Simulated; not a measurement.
# Cu2O6C2H4, r2SCAN +U: a self-consistent calculation at fixed positions

Program: an electronic-structure code (development build), plane waves with its own PAW datasets. The cell comes from a database entry, at a slightly scaled volume.

## Input

Lengths are in Å, energies in eV and positions fractional. Keys for the starting density, mixing and convergence are left out.

```yaml
crystal:
  lattice:
    - [3.262876, 0.0, 0.0]
    - [0.0, 5.948684, 0.0]
    - [-1.484892, 0.0, 7.104664]
  atoms:
    - { symbol: Cu, position: [0.5, 0.5, 0.5] }
    - { symbol: Cu, position: [0.5, 0.0, 0.5] }
    - { symbol: O, position: [0.106, 0.75, 0.4409] }
    - { symbol: O, position: [0.894, 0.25, 0.5591] }
    - { symbol: O, position: [0.4246, 0.4397, 0.2293] }
    - { symbol: O, position: [0.5754, 0.9397, 0.7707] }
    - { symbol: O, position: [0.5754, 0.5603, 0.7707] }
    - { symbol: O, position: [0.4246, 0.0603, 0.2293] }
    - { symbol: C, position: [0.4161, 0.25, 0.1517] }
    - { symbol: C, position: [0.5839, 0.75, 0.8483] }
    - { symbol: H, position: [0.399762, 0.25, 0.002705] }
    - { symbol: H, position: [0.600238, 0.75, 0.997295] }
    - { symbol: H, position: [0.048, 0.75, 0.317] }
    - { symbol: H, position: [0.952, 0.25, 0.683] }
kpoints:
  mp_grid: { grid: [6, 3, 3], shift: [0.5, 0.5, 0.5] }
magnetization:
  spin_polarized: false
scf:
  occupations: { method: fermi_dirac, width: 0.013 }
  lower_state_search: "off"
hamiltonian:
  pseudopotentials: { kind: paw }
  xc: r2scan
  hubbard:
    projectors: all-electron-ortho-atomic
    sites: [{ species: Cu, l: d, u_eff: 1.83 }]
basis:
  ecutwfc: 500
```

## Result

- Free energy: -17235.7385 eV per cell, -1231.1242 eV per atom (its zero depends on the PAW datasets)
- Energy extrapolated to zero smearing: -17235.7351 eV per cell
- Valence electrons: 86
- k-points at the start of the run: 18
- Spin: not polarised

Electrons near each atom are the smooth valence density's integral over a sphere (radii in Å: Cu 1.40, O 0.95, C 1.06, H 0.66). The spheres may overlap, only waves up to 11 Å⁻¹ are summed, and the values aren't ionic charges.

| Atom | Electrons |
|---|---|
| Cu 1 | 18.97 |
| Cu 2 | 18.97 |
| O 3 | 5.94 |
| O 4 | 5.94 |
| O 5 | 5.98 |
| O 6 | 5.98 |
| O 7 | 5.98 |
| O 8 | 5.98 |
| C 9 | 5.59 |
| C 10 | 5.59 |
| H 11 | 0.90 |
| H 12 | 0.90 |
| H 13 | 1.32 |
| H 14 | 1.32 |

Eigenvalues of the Hubbard occupation matrices (for one spin):

- Cu 1 3d: 0.74 0.97 0.99 1.00 1.00
- Cu 2 3d: 0.74 0.97 0.99 1.00 1.00

Long-wave Fourier components of the smooth valence density, as its integral over the cell times exp(-iG·r), in electrons:

| h k l | d, Å | Re | Im |
|---|---|---|---|
| 0 0 1 | 7.105 | -38.4 | 0.00 |
| 0 1 1 | 4.561 | -7.37 | 0.00 |
| 0 1 -1 | 4.561 | 7.37 | 0.00 |
| 0 0 2 | 3.552 | 18.6 | 0.00 |
| 1 0 0 | 3.194 | -42.8 | 0.00 |
| 1 0 -1 | 3.165 | 29.3 | 0.00 |
| 0 1 2 | 3.050 | -12.7 | 0.00 |
| 0 1 -2 | 3.050 | 12.7 | 0.00 |
| 0 2 0 | 2.974 | 26.6 | 0.00 |
| 1 1 -1 | 2.794 | -18.8 | 0.00 |
| 1 -1 -1 | 2.794 | 18.8 | 0.00 |
| 0 2 1 | 2.744 | -21.3 | 0.00 |
| 0 2 -1 | 2.744 | -21.3 | 0.00 |
| 1 0 1 | 2.713 | 4.92 | 0.00 |

This state isn't known to be the ground state.
